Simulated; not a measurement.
# Na3SO4, PBE: a self-consistent calculation at fixed positions

Program: an electronic-structure code (development build), plane waves with its own PAW datasets. The cell is a crystal's, with a point defect. It was generated, and needn't be a real material.

## Input

Lengths are in Å, energies in eV and positions fractional. Keys for the starting density, mixing and convergence are left out.

```yaml
crystal:
  lattice:
    - [4.958088, 0.012188, 0.101921]
    - [-0.143559, 4.938655, -0.00191]
    - [-0.054319, -0.159266, 4.768985]
  atoms:
    - { symbol: Na, position: [0.498084, 0.509172, 0.977151] }
    - { symbol: Na, position: [0.001947, 0.484608, 0.488322] }
    - { symbol: Na, position: [0.50199, 0.007165, 0.506943] }
    - { symbol: S, position: [0.502128, 0.491298, 0.491479] }
    - { symbol: O, position: [0.307567, 0.344453, 0.326383] }
    - { symbol: O, position: [0.672885, 0.682577, 0.300066] }
    - { symbol: O, position: [0.337188, 0.666699, 0.66942] }
    - { symbol: O, position: [0.683837, 0.319349, 0.661885] }
kpoints:
  mp_grid: { grid: [4, 4, 4], shift: [0.0, 0.0, 0.5] }
magnetization:
  spin_polarized: false
scf:
  occupations: { method: fermi_dirac }
  lower_state_search: "off"
hamiltonian:
  pseudopotentials: { kind: paw }
  xc: pbe
basis:
  ecutwfc: 420
```

## Result

- Free energy: -7626.4191 eV per cell, -953.3024 eV per atom (its zero depends on the PAW datasets)
- Energy extrapolated to zero smearing: -7626.3953 eV per cell
- Valence electrons: 57
- k-points at the start of the run: 32
- Spin: not polarised

Electrons near each atom are the smooth valence density's integral over a sphere (radii in Å: Na 1.40, S 1.32, O 0.95). The spheres may overlap, only waves up to 11 Å⁻¹ are summed, and the values aren't ionic charges.

| Atom | Electrons |
|---|---|
| Na 1 | 9.62 |
| Na 2 | 9.48 |
| Na 3 | 9.28 |
| S 4 | 10.37 |
| O 5 | 6.12 |
| O 6 | 5.91 |
| O 7 | 6.09 |
| O 8 | 5.99 |

Long-wave Fourier components of the smooth valence density, as its integral over the cell times exp(-iG·r), in electrons:

| h k l | d, Å | Re | Im |
|---|---|---|---|
| 1 0 0 | 4.957 | -21.3 | 0.07 |
| 0 1 0 | 4.936 | -22.0 | -0.62 |
| 0 0 1 | 4.769 | -21.3 | 0.05 |
| 1 -1 0 | 3.545 | 0.03 | 2.90 |
| 0 1 -1 | 3.488 | -0.53 | 1.89 |
| 1 1 0 | 3.453 | -0.18 | -0.48 |
| 1 0 1 | 3.451 | -0.37 | -1.56 |
| 1 0 -1 | 3.423 | -0.29 | 2.19 |
| 0 1 1 | 3.374 | 0.54 | 2.68 |
| 1 -1 1 | 2.886 | 17.2 | -11.9 |
| 1 1 -1 | 2.820 | 14.9 | -14.0 |
| 1 -1 -1 | 2.805 | 16.0 | 10.5 |
| 1 1 1 | 2.774 | 15.0 | 12.4 |
| 2 0 0 | 2.479 | 10.5 | -0.18 |

This state isn't known to be the ground state.
